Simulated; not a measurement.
# Ag7La7, revPBE: a self-consistent calculation at fixed positions

Program: an electronic-structure code (development build), plane waves with its own PAW datasets. The cell is a slab in vacuum. It was generated, and needn't be a real material.

## Input

Lengths are in Å, energies in eV and positions fractional. Keys for the starting density, mixing and convergence are left out.

```yaml
crystal:
  lattice:
    - [3.832063, 0.0, 0.0]
    - [-0.034125, -3.812216, 0.0]
    - [0.0, 0.0, 41.58860742]
  atoms:
    - { symbol: Ag, position: [0.955769, 0.94699, 0.25089036] }
    - { symbol: Ag, position: [0.992459, 0.012741, 0.34183463] }
    - { symbol: Ag, position: [0.89349, 0.065403, 0.44289955] }
    - { symbol: Ag, position: [0.930073, 0.049079, 0.52214927] }
    - { symbol: Ag, position: [0.907581, 0.039957, 0.62731577] }
    - { symbol: Ag, position: [0.974248, 0.030652, 0.70374141] }
    - { symbol: Ag, position: [0.913459, 0.160324, 0.79561711] }
    - { symbol: La, position: [0.539403, 0.461459, 0.2043829] }
    - { symbol: La, position: [0.538387, 0.50853, 0.29360175] }
    - { symbol: La, position: [0.476868, 0.567919, 0.39408464] }
    - { symbol: La, position: [0.469182, 0.50368, 0.4748917] }
    - { symbol: La, position: [0.468359, 0.558325, 0.57493495] }
    - { symbol: La, position: [0.412993, 0.457263, 0.66203347] }
    - { symbol: La, position: [0.49347, 0.578665, 0.75012634] }
kpoints:
  mp_grid: { grid: [5, 5, 1], shift: [0.0, 0.0, 0.0] }
magnetization:
  spin_polarized: false
scf:
  occupations: { method: fermi_dirac, width: 0.0301 }
  lower_state_search: "off"
hamiltonian:
  pseudopotentials: { kind: paw }
  xc: revpbe
efield:
  axis: 3
  dipole_correction: true
basis:
  ecutwfc: 420
```

## Result

- Free energy: -96972.9865 eV per cell, -6926.6419 eV per atom (its zero depends on the PAW datasets)
- Energy extrapolated to zero smearing: -96972.9575 eV per cell
- Valence electrons: 210
- k-points at the start of the run: 13
- Spin: not polarised

Electrons near each atom are the smooth valence density's integral over a sphere (radii in Å: Ag 1.40, La 1.40). The spheres may overlap, only waves up to 11 Å⁻¹ are summed, and the values aren't ionic charges.

| Atom | Electrons |
|---|---|
| Ag 1 | 18.12 |
| Ag 2 | 18.01 |
| Ag 3 | 18.24 |
| Ag 4 | 18.01 |
| Ag 5 | 18.16 |
| Ag 6 | 18.13 |
| Ag 7 | 17.97 |
| La 8 | 8.17 |
| La 9 | 8.20 |
| La 10 | 8.19 |
| La 11 | 8.32 |
| La 12 | 8.15 |
| La 13 | 8.31 |
| La 14 | 8.19 |

Long-wave Fourier components of the smooth valence density, as its integral over the cell times exp(-iG·r), in electrons:

| h k l | d, Å | Re | Im |
|---|---|---|---|
| 0 0 1 | 41.589 | -95.0 | 6.79 |
| 0 0 2 | 20.794 | -40.9 | 0.98 |
| 0 0 3 | 13.863 | 10.2 | -4.27 |
| 0 0 4 | 10.397 | 29.4 | 4.88 |
| 0 0 5 | 8.318 | 2.69 | -16.5 |
| 0 0 6 | 6.931 | 1.10 | 13.6 |
| 0 0 7 | 5.941 | -22.3 | 5.81 |
| 0 0 8 | 5.199 | -2.90 | 0.85 |
| 0 0 9 | 4.621 | 16.7 | -12.3 |
| 0 0 10 | 4.159 | -5.64 | -23.2 |
| 1 0 0 | 3.832 | 55.1 | 34.6 |
| 1 0 1 | 3.816 | -27.1 | -6.51 |
| 1 0 -1 | 3.816 | -20.7 | -23.5 |
| 0 1 0 | 3.812 | 55.2 | -20.9 |

This state isn't known to be the ground state.
